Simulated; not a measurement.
# NdSe, PBE +U with spin-orbit coupling: a self-consistent calculation at fixed positions

Program: an electronic-structure code (development build), plane waves with its own PAW datasets. The cell is a known structure type with other elements put in, at an estimated volume, with no exact symmetry. It was generated, and needn't be a real material.

## Input

Lengths are in Å, energies in eV and positions fractional. Keys for the starting density, mixing and convergence are left out.

```yaml
crystal:
  lattice:
    - [0.0, 3.06136625, 3.06136625]
    - [3.06136625, 0.0, 3.06136625]
    - [3.06136625, 3.06136625, 0.0]
  atoms:
    - { symbol: Nd, position: [0.002962972, 0.002307669, 0.016653905] }
    - { symbol: Se, position: [0.503527643, 0.504123847, 0.489535012] }
kpoints:
  mp_grid: { grid: [5, 5, 5], shift: [0.0, 0.0, 0.0] }
magnetization:
  noncollinear: true
  spin_orbit: true
scf:
  occupations: { method: fermi_dirac }
hamiltonian:
  pseudopotentials: { kind: paw_fr }
  xc: pbe
  hubbard:
    projectors: all-electron-ortho-atomic
    sites: [{ species: Nd, l: f, u_eff: 4.22 }]
basis:
  ecutwfc: 420
```

## Result

- Free energy: -12808.4082 eV per cell, -6404.2041 eV per atom (its zero depends on the PAW datasets)
- Energy extrapolated to zero smearing: -12808.3735 eV per cell
- Valence electrons: 30
- k-points at the start of the run: 63
- Spin: spinor wavefunctions, with every site's spin moment under 0.01 μB

Electrons near each atom are the smooth valence density's integral over a sphere (radii in Å: Nd 1.40, Se 1.40). The spheres may overlap, only waves up to 11 Å⁻¹ are summed, and the values aren't ionic charges.

| Atom | Electrons |
|---|---|
| Nd 1 | 11.57 |
| Se 2 | 15.09 |

Eigenvalues of the Hubbard occupation matrices (spin and orbital together):

- Nd 1 4f: 0.00 0.00 0.00 0.00 0.01 0.01 0.01 0.01 0.01 0.01 0.84 0.84 0.98 0.98

Long-wave Fourier components of the smooth valence density, as the integral over the cell of the density times exp(-iG·r), in electrons:

| h k l | d, Å | Re | Im |
|---|---|---|---|
| 0 0 1 | 3.535 | -4.12 | -1.63 |
| 0 1 0 | 3.535 | -4.11 | 0.20 |
| 1 0 0 | 3.535 | -4.11 | 0.12 |
| 1 1 1 | 3.535 | -4.18 | -1.31 |
| 0 1 1 | 3.061 | 17.8 | -0.37 |
| 1 0 1 | 3.061 | 17.8 | -0.35 |
| 1 1 0 | 3.061 | 17.9 | -0.76 |
| 0 1 -1 | 2.165 | 12.3 | -0.41 |
| 1 0 -1 | 2.165 | 12.3 | -0.40 |
| 1 1 2 | 2.165 | 12.2 | -0.24 |
| 1 2 1 | 2.165 | 12.3 | -0.67 |
| 1 -1 0 | 2.165 | 12.3 | 0.02 |
| 2 1 1 | 2.165 | 12.3 | -0.65 |
| 0 1 2 | 1.846 | -4.46 | -1.34 |

A later search on this cell and these settings reached a state 1127 meV per atom lower, so the state above isn't the ground state. An open f shell has many self-consistent states, and a run often ends in a higher one.
